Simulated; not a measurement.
# Na12O11, r2SCAN: a self-consistent calculation at fixed positions

Program: an electronic-structure code (development build), plane waves with its own PAW datasets. The cell is a crystal's, with a point defect. It was generated, and needn't be a real material.

## Input

Lengths are in Å, energies in eV and positions fractional. Keys for the starting density, mixing and convergence are left out.

```yaml
crystal:
  lattice:
    - [6.069673, 0.075718, -0.13017]
    - [-2.969263, 5.146429, 0.037799]
    - [-0.187036, -0.045272, 8.90866]
  atoms:
    - { symbol: Na, position: [0.30094, 0.019737, 0.98801] }
    - { symbol: Na, position: [0.317812, 0.017072, 0.498103] }
    - { symbol: Na, position: [0.70178, 0.705769, 0.991476] }
    - { symbol: Na, position: [0.692993, 0.7308, 0.496185] }
    - { symbol: Na, position: [0.012302, 0.309842, 0.004486] }
    - { symbol: Na, position: [0.013208, 0.297242, 0.494194] }
    - { symbol: Na, position: [0.614904, 0.002207, 0.24858] }
    - { symbol: Na, position: [0.636688, 0.013544, 0.758661] }
    - { symbol: Na, position: [0.354382, 0.354484, 0.243009] }
    - { symbol: Na, position: [0.375886, 0.381652, 0.744733] }
    - { symbol: Na, position: [0.999371, 0.640637, 0.245014] }
    - { symbol: Na, position: [0.979199, 0.618399, 0.74307] }
    - { symbol: O, position: [0.020495, 0.001197, 0.32554] }
    - { symbol: O, position: [0.989092, 0.991394, 0.827971] }
    - { symbol: O, position: [0.987232, 0.995182, 0.166275] }
    - { symbol: O, position: [0.014204, 0.014032, 0.674336] }
    - { symbol: O, position: [0.319935, 0.657243, 0.099193] }
    - { symbol: O, position: [0.345401, 0.671306, 0.575765] }
    - { symbol: O, position: [0.315838, 0.665547, 0.919872] }
    - { symbol: O, position: [0.692536, 0.340368, 0.08471] }
    - { symbol: O, position: [0.670269, 0.340833, 0.582557] }
    - { symbol: O, position: [0.663482, 0.335473, 0.420529] }
    - { symbol: O, position: [0.657883, 0.337404, 0.918263] }
kpoints:
  mp_grid: { grid: [4, 4, 2], shift: [0.5, 0.5, 0.0] }
magnetization:
  spin_polarized: false
scf:
  occupations: { method: fermi_dirac }
  lower_state_search: "off"
hamiltonian:
  pseudopotentials: { kind: paw }
  xc: r2scan
basis:
  ecutwfc: 500
```

## Result

- Free energy: -24115.1917 eV per cell, -1048.4866 eV per atom (its zero depends on the PAW datasets)
- Energy extrapolated to zero smearing: -24115.1915 eV per cell
- Valence electrons: 174
- k-points at the start of the run: 16
- Spin: not polarised

Electrons near each atom are the smooth valence density's integral over a sphere (radii in Å: Na 1.40, O 0.95). The spheres may overlap, only waves up to 11 Å⁻¹ are summed, and the values aren't ionic charges.

| Atom | Electrons |
|---|---|
| Na 1 | 8.62 |
| Na 2 | 8.66 |
| Na 3 | 8.61 |
| Na 4 | 8.57 |
| Na 5 | 8.74 |
| Na 6 | 8.54 |
| Na 7 | 8.40 |
| Na 8 | 8.45 |
| Na 9 | 8.48 |
| Na 10 | 8.47 |
| Na 11 | 8.51 |
| Na 12 | 8.47 |
| O 13 | 5.80 |
| O 14 | 5.87 |
| O 15 | 5.80 |
| O 16 | 5.86 |
| O 17 | 5.63 |
| O 18 | 5.59 |
| O 19 | 5.59 |
| O 20 | 5.71 |
| O 21 | 5.77 |
| O 22 | 5.75 |
| O 23 | 5.72 |

Long-wave Fourier components of the smooth valence density, as the integral over the cell of the density times exp(-iG·r), in electrons:

| h k l | d, Å | Re | Im |
|---|---|---|---|
| 0 0 1 | 8.902 | 5.31 | 2.66 |
| 1 0 0 | 5.292 | 2.85 | 3.64 |
| 0 1 0 | 5.183 | 3.48 | -6.58 |
| 1 -1 0 | 5.179 | 4.01 | -4.38 |
| 1 0 -1 | 4.635 | 1.03 | -0.66 |
| 1 -1 -1 | 4.538 | -0.82 | 2.28 |
| 0 1 -1 | 4.498 | -1.41 | 5.47 |
| 1 0 1 | 4.468 | 0.28 | -5.18 |
| 0 1 1 | 4.461 | -5.19 | 1.51 |
| 0 0 2 | 4.451 | 7.12 | -4.72 |
| 1 -1 1 | 4.417 | -4.05 | 2.34 |
| 1 0 -2 | 3.479 | -5.09 | 1.15 |
| 1 -1 -2 | 3.429 | -12.1 | -1.81 |
| 0 1 -2 | 3.393 | -10.4 | -8.04 |

This state isn't known to be the ground state.
